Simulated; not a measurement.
# CuO2Ca2Rb2, a composed functional: a self-consistent calculation at fixed positions

Program: an electronic-structure code (development build), plane waves with its own PAW datasets. The cell is a known structure type with other elements put in, at an estimated volume. It was generated, and needn't be a real material.

## Input

Lengths are in Å, energies in eV and positions fractional. Keys for the starting density, mixing and convergence are left out.

```yaml
crystal:
  lattice:
    - [0.0, 4.0386061, 0.0]
    - [4.0386061, 0.0, 0.0]
    - [2.01930256, 2.01930256, -8.99645053]
  atoms:
    - { symbol: Cu, position: [0.0, 0.0, 0.0] }
    - { symbol: O, position: [0.5, 0.0, 0.0] }
    - { symbol: O, position: [0.0, 0.5, 0.0] }
    - { symbol: Ca, position: [0.4097, 0.4097, 0.1806] }
    - { symbol: Ca, position: [0.5903, 0.5903, 0.8194] }
    - { symbol: Rb, position: [0.1707, 0.1707, 0.6586] }
    - { symbol: Rb, position: [0.8293, 0.8293, 0.3414] }
kpoints:
  mp_grid: { grid: [5, 5, 2], shift: [0.0, 0.0, 0.5] }
magnetization:
  spin_polarized: false
scf:
  occupations: { method: cold, width: 0.0617 }
  lower_state_search: "off"
hamiltonian:
  pseudopotentials: { kind: paw }
  xc: { exchange: rpbe, correlation: pbe }
basis:
  ecutwfc: 420
```

## Result

- Free energy: -17956.5699 eV per cell, -2565.2243 eV per atom (its zero depends on the PAW datasets)
- Energy extrapolated to zero smearing: -17956.5692 eV per cell
- Valence electrons: 69
- k-points at the start of the run: 15
- Spin: not polarised

Electrons near each atom are the smooth valence density's integral over a sphere (radii in Å: Cu 1.40, O 0.95, Ca 1.40, Rb 1.40). The spheres may overlap, only waves up to 11 Å⁻¹ are summed, and the values aren't ionic charges.

| Atom | Electrons |
|---|---|
| Cu 1 | 18.92 |
| O 2 | 5.63 |
| O 3 | 5.63 |
| Ca 4 | 8.48 |
| Ca 5 | 8.48 |
| Rb 6 | 7.56 |
| Rb 7 | 7.56 |

Long-wave Fourier components of the smooth valence density, as its integral over the cell times exp(-iG·r), in electrons:

| h k l | d, Å | Re | Im |
|---|---|---|---|
| 0 0 1 | 8.996 | 29.0 | 0.00 |
| 0 0 2 | 4.498 | 13.3 | 0.00 |
| 0 1 1 | 3.941 | 9.79 | 0.00 |
| 1 0 1 | 3.941 | 9.79 | 0.00 |
| 0 1 0 | 3.941 | 9.80 | 0.00 |
| 1 0 0 | 3.941 | 9.80 | 0.00 |
| 0 1 2 | 3.350 | 7.53 | 0.00 |
| 1 0 2 | 3.350 | 7.53 | 0.00 |
| 0 1 -1 | 3.350 | 7.53 | 0.00 |
| 1 0 -1 | 3.350 | 7.53 | 0.00 |
| 0 0 3 | 2.999 | 21.0 | 0.00 |
| 1 1 1 | 2.856 | 24.0 | 0.00 |
| 1 -1 0 | 2.856 | 24.0 | 0.00 |
| 1 1 2 | 2.722 | 5.96 | 0.00 |

This state isn't known to be the ground state.
